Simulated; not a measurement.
# S2HoRb, a composed functional: a self-consistent calculation at fixed positions

Program: an electronic-structure code (development build), plane waves with its own PAW datasets. The cell is a known structure type with other elements put in, then strained and with its atoms displaced. It was generated, and needn't be a real material.

## Input

Lengths are in Å, energies in eV and positions fractional. Keys for the starting density, mixing and convergence are left out.

```yaml
crystal:
  lattice:
    - [4.310578, -0.009967, 0.009364]
    - [-2.163921, 3.611236, -0.051114]
    - [-2.141203, 1.109935, 7.505196]
  atoms:
    - { symbol: S, position: [0.247998, 0.772076, 0.711238] }
    - { symbol: S, position: [0.666557, 0.128026, 0.269446] }
    - { symbol: Ho, position: [0.505789, 0.525744, 0.44229] }
    - { symbol: Rb, position: [0.080495, 0.040167, 0.006503] }
kpoints:
  mp_grid: { grid: [5, 5, 3], shift: [0.5, 0.0, 0.0] }
magnetization:
  spin_polarized: false
scf:
  occupations: { method: fermi_dirac }
  lower_state_search: "off"
hamiltonian:
  pseudopotentials: { kind: paw }
  xc: { exchange: { rpw86: 0.83, pbe: 0.17 }, correlation: pbesol }
basis:
  ecutwfc: 420
```

## Result

- Free energy: -16528.5366 eV per cell, -4132.1342 eV per atom (its zero depends on the PAW datasets)
- Energy extrapolated to zero smearing: -16528.1715 eV per cell
- Valence electrons: 42
- k-points at the start of the run: 38
- Spin: not polarised

Electrons near each atom are the smooth valence density's integral over a sphere (radii in Å: S 1.32, Ho 1.40, Rb 1.40). The spheres may overlap, only waves up to 11 Å⁻¹ are summed, and the values aren't ionic charges.

| Atom | Electrons |
|---|---|
| S 1 | 5.15 |
| S 2 | 5.50 |
| Ho 3 | 18.88 |
| Rb 4 | 7.52 |

Long-wave Fourier components of the smooth valence density, as its integral over the cell times exp(-iG·r), in electrons:

| h k l | d, Å | Re | Im |
|---|---|---|---|
| 0 0 1 | 7.523 | -12.2 | -7.13 |
| 0 0 2 | 3.762 | 9.94 | 8.98 |
| 1 -1 -1 | 3.648 | -9.78 | 2.42 |
| 1 0 0 | 3.638 | -12.4 | -2.34 |
| 0 1 0 | 3.575 | -6.87 | 2.06 |
| 1 -1 0 | 3.540 | 12.9 | 0.95 |
| 1 0 -1 | 3.519 | 12.2 | -9.36 |
| 0 1 1 | 3.409 | 13.1 | -0.85 |
| 1 0 1 | 3.076 | 22.1 | 4.06 |
| 1 -1 -2 | 3.075 | 21.1 | -9.42 |
| 0 1 -1 | 3.074 | 20.4 | -6.57 |
| 1 -1 1 | 2.889 | -5.97 | -7.25 |
| 1 0 -2 | 2.871 | -3.02 | 7.89 |
| 0 1 2 | 2.782 | -7.70 | -8.20 |

This state isn't known to be the ground state.
